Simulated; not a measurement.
# Cs2Tl6Sn4, a composed functional: a self-consistent calculation at fixed positions

Program: an electronic-structure code (development build), plane waves with its own PAW datasets. The cell is a known structure type with other elements put in, at an estimated volume. It was generated, and needn't be a real material.

## Input

Lengths are in Å, energies in eV and positions fractional. Keys for the starting density, mixing and convergence are left out.

```yaml
crystal:
  lattice:
    - [0.0, 4.65622, 0.0]
    - [8.776676, -2.32811, 0.0]
    - [3.666891, 0.0, -8.804806]
  atoms:
    - { symbol: Cs, position: [0.1369, 0.2738, 0.9542] }
    - { symbol: Cs, position: [0.8631, 0.7262, 0.0458] }
    - { symbol: Tl, position: [0.5903, 0.1806, 0.3615] }
    - { symbol: Tl, position: [0.4097, 0.8194, 0.6385] }
    - { symbol: Sn, position: [0.522, 0.044, 0.7704] }
    - { symbol: Sn, position: [0.478, 0.956, 0.2296] }
    - { symbol: Tl, position: [0.0566, 0.1132, 0.6005] }
    - { symbol: Tl, position: [0.9434, 0.8868, 0.3995] }
    - { symbol: Sn, position: [0.1945, 0.389, 0.3152] }
    - { symbol: Sn, position: [0.8055, 0.611, 0.6848] }
    - { symbol: Tl, position: [0.6891, 0.3782, 0.5585] }
    - { symbol: Tl, position: [0.3109, 0.6218, 0.4415] }
kpoints:
  mp_grid: { grid: [4, 3, 2], shift: [0.0, 0.0, 0.0] }
magnetization:
  spin_polarized: false
scf:
  occupations: { method: fermi_dirac }
  lower_state_search: "off"
hamiltonian:
  pseudopotentials: { kind: paw }
  xc: { exchange: { slater: 0.62, pbe: 0.38 }, correlation: pbe }
basis:
  ecutwfc: 420
```

## Result

- Free energy: -101854.5051 eV per cell, -8487.8754 eV per atom (its zero depends on the PAW datasets)
- Energy extrapolated to zero smearing: -101854.4028 eV per cell
- Valence electrons: 152
- k-points at the start of the run: 14
- Spin: not polarised

Electrons near each atom are the smooth valence density's integral over a sphere (radii in Å: Cs 1.40, Tl 1.40, Sn 1.40). The spheres may overlap, only waves up to 11 Å⁻¹ are summed, and the values aren't ionic charges.

| Atom | Electrons |
|---|---|
| Cs 1 | 6.67 |
| Cs 2 | 6.67 |
| Tl 3 | 11.46 |
| Tl 4 | 11.46 |
| Sn 5 | 12.39 |
| Sn 6 | 12.39 |
| Tl 7 | 11.49 |
| Tl 8 | 11.49 |
| Sn 9 | 12.34 |
| Sn 10 | 12.34 |
| Tl 11 | 11.46 |
| Tl 12 | 11.46 |

Long-wave Fourier components of the smooth valence density, as its integral over the cell times exp(-iG·r), in electrons:

| h k l | d, Å | Re | Im |
|---|---|---|---|
| 0 0 1 | 8.805 | -49.2 | 0.00 |
| 0 1 0 | 8.102 | 13.6 | 0.00 |
| 0 1 1 | 7.591 | -1.40 | 0.00 |
| 0 1 -1 | 5.069 | 8.88 | 0.00 |
| 0 1 2 | 4.700 | -3.74 | 0.00 |
| 1 0 0 | 4.475 | -12.3 | 0.00 |
| 1 -1 0 | 4.475 | -12.4 | 0.00 |
| 0 0 2 | 4.402 | -9.85 | 0.00 |
| 0 2 1 | 4.374 | 18.7 | 0.00 |
| 1 0 1 | 4.172 | -10.2 | 0.00 |
| 1 -1 -1 | 4.172 | -10.2 | 0.00 |
| 0 2 0 | 4.051 | 3.66 | 0.00 |
| 1 0 -1 | 3.829 | 15.4 | 0.00 |
| 1 -1 1 | 3.829 | 15.4 | 0.00 |

This state isn't known to be the ground state.
